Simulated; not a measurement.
# F6Rb2Th, a composed functional: a self-consistent calculation at fixed positions

Program: an electronic-structure code (development build), plane waves with its own PAW datasets. The cell is a known structure type with other elements put in, at an estimated volume. It was generated, and needn't be a real material.

## Input

Lengths are in Å, energies in eV and positions fractional. Keys for the starting density, mixing and convergence are left out.

```yaml
crystal:
  lattice:
    - [6.374388, 0.0, 0.0]
    - [-3.187194, 5.520386, 0.0]
    - [0.0, 0.0, 4.987752]
  atoms:
    - { symbol: F, position: [0.167, 0.833, 0.206] }
    - { symbol: F, position: [0.167, 0.334, 0.206] }
    - { symbol: F, position: [0.666, 0.833, 0.206] }
    - { symbol: F, position: [0.833, 0.167, 0.794] }
    - { symbol: F, position: [0.334, 0.167, 0.794] }
    - { symbol: F, position: [0.833, 0.666, 0.794] }
    - { symbol: Rb, position: [0.3333, 0.6667, 0.691] }
    - { symbol: Rb, position: [0.6667, 0.3333, 0.309] }
    - { symbol: Th, position: [0.0, 0.0, 0.0] }
kpoints:
  mp_grid: { grid: [2, 2, 3], shift: [0, 0, 0] }
magnetization:
  spin_polarized: false
scf:
  occupations: { method: methfessel_paxton, width: 0.057 }
hamiltonian:
  pseudopotentials: { kind: paw }
  xc: { exchange: pbe, correlation: pbe, exx: { coeff: 0.422 } }
basis:
  ecutwfc: 420
```

## Result

The hybrid ran on the mesh above. Its free energy and density were then corrected to a 3×3×4 mesh, by adding the change that a PBE run showed between the two meshes.

- Free energy: -24638.1459 eV per cell, -2737.5718 eV per atom (its zero depends on the PAW datasets)
- Valence electrons: 72
- k-points at the start of the run: 6
- Spin: not polarised

Electrons near each atom are the smooth valence density's integral over a sphere (radii in Å: F 0.96, Rb 1.40, Th 1.40). The spheres may overlap, only waves up to 11 Å⁻¹ are summed, and the values aren't ionic charges.

| Atom | Electrons |
|---|---|
| F 1 | 6.82 |
| F 2 | 6.82 |
| F 3 | 6.82 |
| F 4 | 6.82 |
| F 5 | 6.82 |
| F 6 | 6.82 |
| Rb 7 | 7.44 |
| Rb 8 | 7.44 |
| Th 9 | 9.07 |

Long-wave Fourier components of the smooth valence density, as the integral over the cell of the density times exp(-iG·r), in electrons:

| h k l | d, Å | Re | Im |
|---|---|---|---|
| 0 1 0 | 5.520 | 7.79 | 0.00 |
| 1 0 0 | 5.520 | 7.79 | 0.00 |
| 1 -1 0 | 5.520 | 7.78 | 0.00 |
| 0 0 1 | 4.988 | 13.6 | 0.00 |
| 0 1 1 | 3.701 | 10.9 | 0.00 |
| 0 1 -1 | 3.701 | 7.23 | 0.00 |
| 1 0 1 | 3.701 | 7.23 | 0.00 |
| 1 0 -1 | 3.701 | 10.9 | 0.00 |
| 1 -1 1 | 3.701 | 10.9 | 0.00 |
| 1 -1 -1 | 3.701 | 7.23 | 0.00 |
| 1 1 0 | 3.187 | 1.86 | 0.00 |
| 1 -2 0 | 3.187 | 1.86 | 0.00 |
| 2 -1 0 | 3.187 | 1.86 | 0.00 |
| 0 2 0 | 2.760 | -16.4 | 0.00 |

This state isn't known to be the ground state.
